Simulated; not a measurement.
# Rh4Si4Nb4, PBE: a self-consistent calculation at fixed positions

Program: an electronic-structure code (development build), plane waves with its own PAW datasets. The cell matches entry 1522283 of the Crystallography Open Database, at 1.047 times its volume per atom.

## Input

Lengths are in Å, energies in eV and positions fractional. Keys for the starting density, mixing and convergence are left out.

```yaml
crystal:
  lattice:
    - [6.474525, 0.0, 0.0]
    - [0.0, 3.800839, 0.0]
    - [0.0, 0.0, 7.395541]
  atoms:
    - { symbol: Rh, position: [0.1456, 0.25, 0.5617] }
    - { symbol: Rh, position: [0.3544, 0.75, 0.0617] }
    - { symbol: Rh, position: [0.6456, 0.25, 0.9383] }
    - { symbol: Rh, position: [0.8544, 0.75, 0.4383] }
    - { symbol: Si, position: [0.7693, 0.25, 0.6284] }
    - { symbol: Si, position: [0.7307, 0.75, 0.1284] }
    - { symbol: Si, position: [0.2693, 0.25, 0.8716] }
    - { symbol: Si, position: [0.2307, 0.75, 0.3716] }
    - { symbol: Nb, position: [0.0257, 0.25, 0.1735] }
    - { symbol: Nb, position: [0.4743, 0.75, 0.6735] }
    - { symbol: Nb, position: [0.5257, 0.25, 0.3265] }
    - { symbol: Nb, position: [0.9743, 0.75, 0.8265] }
kpoints:
  mp_grid: { grid: [3, 5, 3], shift: [0.5, 0.5, 0.5] }
magnetization:
  spin_polarized: false
scf:
  occupations: { method: fermi_dirac }
  lower_state_search: "off"
hamiltonian:
  pseudopotentials: { kind: paw }
  xc: pbe
basis:
  ecutwfc: 420
```

## Result

- Free energy: -46374.4584 eV per cell, -3864.5382 eV per atom (its zero depends on the PAW datasets)
- Energy extrapolated to zero smearing: -46374.3810 eV per cell
- Valence electrons: 136
- k-points at the start of the run: 12
- Spin: not polarised

Electrons near each atom are the smooth valence density's integral over a sphere (radii in Å: Rh 1.40, Si 1.40, Nb 1.40). The spheres may overlap, only waves up to 11 Å⁻¹ are summed, and the values aren't ionic charges.

| Atom | Electrons |
|---|---|
| Rh 1 | 16.59 |
| Rh 2 | 16.59 |
| Rh 3 | 16.59 |
| Rh 4 | 16.59 |
| Si 5 | 3.97 |
| Si 6 | 3.97 |
| Si 7 | 3.97 |
| Si 8 | 3.97 |
| Nb 9 | 11.26 |
| Nb 10 | 11.26 |
| Nb 11 | 11.26 |
| Nb 12 | 11.26 |

Long-wave Fourier components of the smooth valence density, as its integral over the cell times exp(-iG·r), in electrons:

| h k l | d, Å | Re | Im |
|---|---|---|---|
| 1 0 1 | 4.872 | -14.6 | 0.00 |
| 1 0 -1 | 4.872 | -14.6 | 0.00 |
| 0 0 2 | 3.698 | 16.4 | 0.00 |
| 0 1 1 | 3.381 | -5.04 | 0.00 |
| 0 1 -1 | 3.381 | 5.04 | 0.00 |
| 2 0 0 | 3.237 | 10.9 | 0.00 |
| 1 0 2 | 3.211 | -23.7 | 0.00 |
| 1 0 -2 | 3.211 | 23.7 | 0.00 |
| 1 1 1 | 2.997 | 26.4 | 0.00 |
| 1 1 -1 | 2.997 | 26.4 | 0.00 |
| 1 -1 1 | 2.997 | -26.4 | 0.00 |
| 1 -1 -1 | 2.997 | -26.4 | 0.00 |
| 2 0 1 | 2.966 | 7.30 | 0.00 |
| 2 0 -1 | 2.966 | -7.30 | 0.00 |

This state isn't known to be the ground state.
